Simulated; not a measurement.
# Li4Sn2Zn2, PBE: a self-consistent calculation at fixed positions

Program: an electronic-structure code (development build), plane waves with its own PAW datasets. The cell is strained, with displaced atoms. It was generated, and needn't be a real material.

## Input

Lengths are in Å, energies in eV and positions fractional. Keys for the starting density, mixing and convergence are left out.

```yaml
crystal:
  lattice:
    - [-3.280243, 0.024001, 3.295032]
    - [3.248967, 0.000486, 3.263756]
    - [-0.023515, 6.563882, 0.024487]
  atoms:
    - { symbol: Li, position: [0.984179, 0.500473, 0.249599] }
    - { symbol: Li, position: [0.53389, 0.98969, 0.74768] }
    - { symbol: Li, position: [0.958448, 0.500207, 0.766049] }
    - { symbol: Li, position: [0.516461, 0.019132, 0.246087] }
    - { symbol: Sn, position: [0.983283, 0.000417, 0.018446] }
    - { symbol: Sn, position: [0.494884, 0.485778, 0.49609] }
    - { symbol: Zn, position: [0.98152, 0.993749, 0.491883] }
    - { symbol: Zn, position: [0.510564, 0.488944, 0.009309] }
kpoints:
  mp_grid: { grid: [4, 4, 3], shift: [0.0, 0.5, 0.5] }
magnetization:
  spin_polarized: false
scf:
  occupations: { method: fermi_dirac }
  lower_state_search: "off"
hamiltonian:
  pseudopotentials: { kind: paw }
  xc: pbe
basis:
  ecutwfc: 420
```

## Result

- Free energy: -19507.2456 eV per cell, -2438.4057 eV per atom (its zero depends on the PAW datasets)
- Energy extrapolated to zero smearing: -19507.2075 eV per cell
- Valence electrons: 64
- k-points at the start of the run: 24
- Spin: not polarised

Electrons near each atom are the smooth valence density's integral over a sphere (radii in Å: Li 1.40, Sn 1.40, Zn 1.40). The spheres may overlap, only waves up to 11 Å⁻¹ are summed, and the values aren't ionic charges.

| Atom | Electrons |
|---|---|
| Li 1 | 2.85 |
| Li 2 | 2.78 |
| Li 3 | 2.78 |
| Li 4 | 2.88 |
| Sn 5 | 12.25 |
| Sn 6 | 12.22 |
| Zn 7 | 11.02 |
| Zn 8 | 11.04 |

Long-wave Fourier components of the smooth valence density, as its integral over the cell times exp(-iG·r), in electrons:

| h k l | d, Å | Re | Im |
|---|---|---|---|
| 0 0 1 | 6.564 | 0.22 | -2.94 |
| 1 0 0 | 4.649 | -0.13 | 4.23 |
| 0 1 0 | 4.605 | 0.04 | -1.42 |
| 1 0 1 | 3.812 | 0.45 | 0.07 |
| 1 0 -1 | 3.776 | 1.15 | 1.76 |
| 0 1 1 | 3.770 | -0.15 | -0.98 |
| 0 1 -1 | 3.769 | 0.73 | 0.60 |
| 0 0 2 | 3.282 | 27.1 | -1.49 |
| 1 1 0 | 3.279 | 27.3 | 3.40 |
| 1 -1 0 | 3.264 | 27.3 | -0.29 |
| 1 1 1 | 2.942 | 0.49 | -3.45 |
| 1 -1 1 | 2.931 | -0.54 | -2.40 |
| 1 1 -1 | 2.925 | -0.76 | 0.51 |
| 1 -1 -1 | 2.915 | -0.14 | 1.35 |

This state isn't known to be the ground state.
